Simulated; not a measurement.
# VBi, PBE0: a self-consistent calculation at fixed positions

Program: an electronic-structure code (development build), plane waves with its own PAW datasets. The cell is a known structure type with other elements put in, at an estimated volume. It was generated, and needn't be a real material.

## Input

Lengths are in Å, energies in eV and positions fractional. Keys for the starting density, mixing and convergence are left out.

```yaml
crystal:
  lattice:
    - [3.536654, 0.0, 0.0]
    - [0.0, 3.536654, 0.0]
    - [0.0, 0.0, 3.536654]
  atoms:
    - { symbol: V, position: [0.5, 0.5, 0.5] }
    - { symbol: Bi, position: [0.0, 0.0, 0.0] }
kpoints:
  mp_grid: { grid: [3, 3, 3], shift: [0, 0, 0] }
magnetization:
  spin_polarized: false
scf:
  occupations: { method: cold, width: 0.2788 }
hamiltonian:
  pseudopotentials: { kind: paw }
  xc: pbe0
basis:
  ecutwfc: 420
```

## Result

The hybrid ran on the mesh above. Its free energy and density were then corrected to a 5×5×5 mesh, by adding the change that a PBE run showed between the two meshes.

- Free energy: -15306.5110 eV per cell, -7653.2555 eV per atom (its zero depends on the PAW datasets)
- Valence electrons: 28
- k-points at the start of the run: 4
- Spin: not polarised

Electrons near each atom are the smooth valence density's integral over a sphere (radii in Å: V 1.40, Bi 1.40). The spheres may overlap, only waves up to 11 Å⁻¹ are summed, and the values aren't ionic charges.

| Atom | Electrons |
|---|---|
| V 1 | 11.73 |
| Bi 2 | 12.91 |

Long-wave Fourier components of the smooth valence density, as its integral over the cell times exp(-iG·r), in electrons:

| h k l | d, Å | Re | Im |
|---|---|---|---|
| 0 0 1 | 3.537 | 0.06 | 0.00 |
| 0 1 0 | 3.537 | 0.06 | 0.00 |
| 1 0 0 | 3.537 | 0.06 | 0.00 |
| 0 1 1 | 2.501 | 13.4 | 0.00 |
| 0 1 -1 | 2.501 | 13.4 | 0.00 |
| 1 0 1 | 2.501 | 13.4 | 0.00 |
| 1 0 -1 | 2.501 | 13.4 | 0.00 |
| 1 1 0 | 2.501 | 13.4 | 0.00 |
| 1 -1 0 | 2.501 | 13.4 | 0.00 |
| 1 1 1 | 2.042 | -1.23 | 0.00 |
| 1 1 -1 | 2.042 | -1.23 | 0.00 |
| 1 -1 1 | 2.042 | -1.23 | 0.00 |
| 1 -1 -1 | 2.042 | -1.23 | 0.00 |
| 0 0 2 | 1.768 | 8.35 | 0.00 |

A later search on this cell and these settings reached a state 135 meV per atom lower, so the state above isn't the ground state.
